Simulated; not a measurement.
# K2YF6Na, PBE: a self-consistent calculation at fixed positions

Program: an electronic-structure code (development build), plane waves with its own PAW datasets. The cell is a known structure type with other elements put in, then strained and with its atoms displaced. It was generated, and needn't be a real material.

## Input

Lengths are in Å, energies in eV and positions fractional. Keys for the starting density, mixing and convergence are left out.

```yaml
crystal:
  lattice:
    - [0.054349, 4.210547, 4.212982]
    - [4.387799, -0.099169, 4.366499]
    - [4.262981, 4.239247, 0.025649]
  atoms:
    - { symbol: K, position: [0.252818, 0.217371, 0.254996] }
    - { symbol: K, position: [0.772468, 0.78748, 0.726447] }
    - { symbol: "Y", position: [0.992315, 0.027759, 0.987192] }
    - { symbol: F, position: [0.74007, 0.259881, 0.226389] }
    - { symbol: F, position: [0.20337, 0.774109, 0.224107] }
    - { symbol: F, position: [0.223821, 0.817715, 0.735064] }
    - { symbol: F, position: [0.730415, 0.260563, 0.785078] }
    - { symbol: F, position: [0.238422, 0.217023, 0.789692] }
    - { symbol: F, position: [0.765748, 0.721029, 0.25581] }
    - { symbol: Na, position: [0.523191, 0.517731, 0.457049] }
kpoints:
  mp_grid: { grid: [4, 4, 4], shift: [0.0, 0.0, 0.5] }
magnetization:
  spin_polarized: false
scf:
  occupations: { method: fermi_dirac }
  lower_state_search: "off"
hamiltonian:
  pseudopotentials: { kind: paw }
  xc: pbe
basis:
  ecutwfc: 420
```

## Result

- Free energy: -13274.7477 eV per cell, -1327.4748 eV per atom (its zero depends on the PAW datasets)
- Energy extrapolated to zero smearing: -13274.7477 eV per cell
- Valence electrons: 80
- k-points at the start of the run: 32
- Spin: not polarised

Electrons near each atom are the smooth valence density's integral over a sphere (radii in Å: K 1.40, Y 1.40, F 0.96, Na 1.40). The spheres may overlap, only waves up to 11 Å⁻¹ are summed, and the values aren't ionic charges.

| Atom | Electrons |
|---|---|
| K 1 | 7.82 |
| K 2 | 7.81 |
| Y 3 | 10.13 |
| F 4 | 6.77 |
| F 5 | 6.79 |
| F 6 | 6.77 |
| F 7 | 6.77 |
| F 8 | 6.82 |
| F 9 | 6.74 |
| Na 10 | 8.73 |

Long-wave Fourier components of the smooth valence density, as its integral over the cell times exp(-iG·r), in electrons:

| h k l | d, Å | Re | Im |
|---|---|---|---|
| 0 1 0 | 5.091 | 6.19 | -1.11 |
| 1 1 1 | 4.936 | 2.47 | -0.08 |
| 0 0 1 | 4.898 | 3.34 | -1.80 |
| 1 0 0 | 4.854 | 3.85 | 1.80 |
| 0 1 1 | 4.295 | 14.6 | 0.41 |
| 1 1 0 | 4.273 | 14.8 | -4.32 |
| 1 0 1 | 4.273 | 14.7 | 0.92 |
| 1 2 1 | 3.094 | 11.4 | -2.75 |
| 0 1 -1 | 3.067 | 10.3 | -11.5 |
| 1 -1 0 | 3.053 | 12.3 | -9.31 |
| 1 1 2 | 3.006 | 11.9 | -0.52 |
| 2 1 1 | 2.978 | 11.4 | -4.01 |
| 1 0 -1 | 2.968 | 10.1 | -2.94 |
| 0 2 1 | 2.636 | -10.4 | -0.12 |

This state isn't known to be the ground state.
